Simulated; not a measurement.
# Ho4Ti4P4, PBE: a self-consistent calculation at fixed positions

Program: an electronic-structure code (development build), plane waves with its own PAW datasets. The cell is a known structure type with other elements put in, at an estimated volume. It was generated, and needn't be a real material.

## Input

Lengths are in Å, energies in eV and positions fractional. Keys for the starting density, mixing and convergence are left out.

```yaml
crystal:
  lattice:
    - [4.07953932, 7.06596548, 0.0]
    - [-2.03976966, 3.53298274, 0.0]
    - [0.0, 0.0, 7.42290045]
  atoms:
    - { symbol: Ho, position: [0.0, 0.0, 0.5] }
    - { symbol: Ho, position: [0.5, 0.0, 0.5] }
    - { symbol: Ho, position: [0.0, 0.0, 0.0] }
    - { symbol: Ho, position: [0.5, 0.0, 0.0] }
    - { symbol: Ti, position: [0.33335, 0.6666, 0.75] }
    - { symbol: Ti, position: [0.83335, 0.6666, 0.75] }
    - { symbol: Ti, position: [0.1667, 0.3333, 0.25] }
    - { symbol: Ti, position: [0.6667, 0.3333, 0.25] }
    - { symbol: P, position: [0.16665, 0.3334, 0.75] }
    - { symbol: P, position: [0.66665, 0.3334, 0.75] }
    - { symbol: P, position: [0.3333, 0.6667, 0.25] }
    - { symbol: P, position: [0.8333, 0.6667, 0.25] }
kpoints:
  mp_grid: { grid: [3, 5, 3], shift: [0.5, 0.0, 0.5] }
magnetization:
  spin_polarized: true
scf:
  occupations: { method: cold, width: 0.1295 }
hamiltonian:
  pseudopotentials: { kind: paw }
  xc: pbe
basis:
  ecutwfc: 420
```

## Result

- Free energy: -58304.3358 eV per cell, -4858.6946 eV per atom (its zero depends on the PAW datasets)
- Energy extrapolated to zero smearing: -58304.3315 eV per cell
- Valence electrons: 152
- k-points at the start of the run: 16
- Spin: collinear
- Total spin moment of the cell: about 14.0 μB

Electrons near each atom are the smooth valence density's integral over a sphere (radii in Å: Ho 1.40, Ti 1.40, P 1.39). The spheres may overlap, only waves up to 11 Å⁻¹ are summed, and the values aren't ionic charges. The spin moments are the program's own, from other spheres that don't overlap.

| Atom | Electrons | Spin moment, μB |
|---|---|---|
| Ho 1 | 19.08 | 3.62 |
| Ho 2 | 19.08 | 3.62 |
| Ho 3 | 19.08 | 3.62 |
| Ho 4 | 19.08 | 3.62 |
| Ti 5 | 11.36 | -0.07 |
| Ti 6 | 11.36 | -0.07 |
| Ti 7 | 11.36 | -0.07 |
| Ti 8 | 11.36 | -0.07 |
| P 9 | 4.94 | 0.00 |
| P 10 | 4.94 | 0.00 |
| P 11 | 4.94 | 0.00 |
| P 12 | 4.94 | 0.00 |

Long-wave Fourier components of the smooth valence density, as its integral over the cell times exp(-iG·r), in electrons:

| h k l | d, Å | Re | Im |
|---|---|---|---|
| 0 0 2 | 3.712 | 16.9 | 0.00 |
| 0 1 0 | 3.533 | 38.5 | 0.00 |
| 2 0 0 | 3.533 | 38.5 | 0.00 |
| 2 1 0 | 3.533 | 38.5 | 0.00 |
| 0 1 1 | 3.190 | -19.5 | -0.01 |
| 0 1 -1 | 3.190 | 19.5 | 0.01 |
| 2 0 1 | 3.190 | -19.5 | 0.01 |
| 2 0 -1 | 3.190 | 19.5 | -0.01 |
| 2 1 1 | 3.190 | 19.5 | 0.00 |
| 2 1 -1 | 3.190 | -19.5 | 0.00 |
| 0 1 2 | 2.559 | 63.0 | 0.00 |
| 0 1 -2 | 2.559 | 63.0 | 0.00 |
| 2 0 2 | 2.559 | 63.0 | 0.00 |
| 2 0 -2 | 2.559 | 63.0 | 0.00 |

This state isn't known to be the ground state. An open f shell has many self-consistent states, and a run often ends in a higher one.
